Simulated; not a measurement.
# Zn2CaIn2, PBE: a self-consistent calculation at fixed positions

Program: an electronic-structure code (development build), plane waves with its own PAW datasets. The cell is a known structure type with other elements put in, at an estimated volume, with no exact symmetry. It was generated, and needn't be a real material.

## Input

Lengths are in Å, energies in eV and positions fractional. Keys for the starting density, mixing and convergence are left out.

```yaml
crystal:
  lattice:
    - [4.37392586, -0.04417885, 0.00683179]
    - [-2.22522216, 3.80637772, -0.00794534]
    - [0.01148235, -0.00878971, 7.40175745]
  atoms:
    - { symbol: Zn, position: [0.36581, 0.682999, 0.645059] }
    - { symbol: Zn, position: [0.683572, 0.33653, 0.297418] }
    - { symbol: Ca, position: [0.996269, 0.956123, 0.982925] }
    - { symbol: In, position: [0.280557, 0.553039, 0.260889] }
    - { symbol: In, position: [0.748323, 0.359326, 0.763114] }
kpoints:
  mp_grid: { grid: [5, 5, 3], shift: [0.0, 0.5, 0.5] }
magnetization:
  spin_polarized: false
scf:
  occupations: { method: fermi_dirac, width: 0.0113 }
  lower_state_search: "off"
hamiltonian:
  pseudopotentials: { kind: paw }
  xc: pbe
basis:
  ecutwfc: 420
```

## Result

- Free energy: -19649.3290 eV per cell, -3929.8658 eV per atom (its zero depends on the PAW datasets)
- Energy extrapolated to zero smearing: -19649.3286 eV per cell
- Valence electrons: 60
- k-points at the start of the run: 38
- Spin: not polarised

Electrons near each atom are the smooth valence density's integral over a sphere (radii in Å: Zn 1.40, Ca 1.40, In 1.40). The spheres may overlap, only waves up to 11 Å⁻¹ are summed, and the values aren't ionic charges.

| Atom | Electrons |
|---|---|
| Zn 1 | 11.20 |
| Zn 2 | 11.42 |
| Ca 3 | 8.49 |
| In 4 | 11.70 |
| In 5 | 11.61 |

Long-wave Fourier components of the smooth valence density, as its integral over the cell times exp(-iG·r), in electrons:

| h k l | d, Å | Re | Im |
|---|---|---|---|
| 0 0 1 | 7.402 | -1.26 | -0.93 |
| 1 -1 0 | 3.820 | -11.0 | 2.35 |
| 0 1 0 | 3.784 | -16.6 | -1.66 |
| 1 0 0 | 3.754 | -5.16 | 1.88 |
| 0 0 2 | 3.701 | -21.3 | 0.28 |
| 1 -1 1 | 3.400 | 9.39 | -7.96 |
| 1 -1 -1 | 3.389 | 8.93 | -2.81 |
| 0 1 -1 | 3.372 | 14.3 | -6.63 |
| 0 1 1 | 3.366 | 4.54 | 2.93 |
| 1 0 1 | 3.350 | 7.51 | 3.98 |
| 1 0 -1 | 3.346 | 14.0 | 2.18 |
| 1 -1 2 | 2.663 | 25.9 | 0.61 |
| 1 -1 -2 | 2.653 | 4.69 | -0.67 |
| 0 1 -2 | 2.649 | 8.45 | 7.70 |

This state isn't known to be the ground state.
